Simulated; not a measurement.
# Br2Sb2Se4Mn2, PBE: a self-consistent calculation at fixed positions

Program: an electronic-structure code (development build), plane waves with its own PAW datasets. The cell is a known structure type with other elements put in, then strained and with its atoms displaced. It was generated, and needn't be a real material.

## Input

Lengths are in Å, energies in eV and positions fractional. Keys for the starting density, mixing and convergence are left out.

```yaml
crystal:
  lattice:
    - [-0.036325, 3.956382, 0.047219]
    - [6.510924, -2.03813, 0.024636]
    - [0.145173, -0.120212, -10.11649]
  atoms:
    - { symbol: Br, position: [0.29889, 0.745665, 0.925603] }
    - { symbol: Br, position: [0.671431, 0.252553, 0.105039] }
    - { symbol: Sb, position: [0.321863, 0.564643, 0.308791] }
    - { symbol: Sb, position: [0.717939, 0.431967, 0.702537] }
    - { symbol: Se, position: [0.132326, 0.137735, 0.745702] }
    - { symbol: Se, position: [0.913718, 0.843613, 0.251574] }
    - { symbol: Se, position: [0.35584, 0.719271, 0.540302] }
    - { symbol: Se, position: [0.642705, 0.258721, 0.449531] }
    - { symbol: Mn, position: [0.963134, 0.97738, 0.520703] }
    - { symbol: Mn, position: [0.998197, 0.031909, 0.00887] }
kpoints:
  mp_grid: { grid: [5, 3, 2], shift: [0.0, 0.0, 0.0] }
magnetization:
  spin_polarized: false
scf:
  occupations: { method: fermi_dirac }
  lower_state_search: "off"
hamiltonian:
  pseudopotentials: { kind: paw }
  xc: pbe
basis:
  ecutwfc: 420
```

## Result

- Free energy: -48208.7206 eV per cell, -4820.8721 eV per atom (its zero depends on the PAW datasets)
- Energy extrapolated to zero smearing: -48208.4554 eV per cell
- Valence electrons: 138
- k-points at the start of the run: 16
- Spin: not polarised

Electrons near each atom are the smooth valence density's integral over a sphere (radii in Å: Br 1.40, Sb 1.40, Se 1.40, Mn 1.40). The spheres may overlap, only waves up to 11 Å⁻¹ are summed, and the values aren't ionic charges.

| Atom | Electrons |
|---|---|
| Br 1 | 5.99 |
| Br 2 | 6.05 |
| Sb 3 | 12.98 |
| Sb 4 | 12.87 |
| Se 5 | 14.97 |
| Se 6 | 14.94 |
| Se 7 | 15.03 |
| Se 8 | 14.88 |
| Mn 9 | 14.16 |
| Mn 10 | 13.98 |

Long-wave Fourier components of the smooth valence density, as its integral over the cell times exp(-iG·r), in electrons:

| h k l | d, Å | Re | Im |
|---|---|---|---|
| 0 0 1 | 10.115 | -28.3 | -0.60 |
| 0 1 0 | 6.492 | 16.8 | -0.22 |
| 0 1 1 | 5.480 | 27.9 | -2.28 |
| 0 1 -1 | 5.447 | -7.72 | -5.62 |
| 0 0 2 | 5.058 | 6.62 | -3.26 |
| 0 1 2 | 4.003 | 20.4 | -4.00 |
| 0 1 -2 | 3.977 | 20.2 | 6.09 |
| 1 -1 0 | 3.803 | 20.1 | -0.57 |
| 1 0 0 | 3.764 | 16.9 | 0.52 |
| 1 -1 -1 | 3.589 | 3.58 | -1.54 |
| 1 0 -1 | 3.552 | 8.14 | -4.06 |
| 1 -1 1 | 3.531 | 16.8 | -0.22 |
| 1 0 1 | 3.504 | 19.8 | -0.50 |
| 0 0 3 | 3.372 | 2.07 | -0.53 |

This state isn't known to be the ground state.
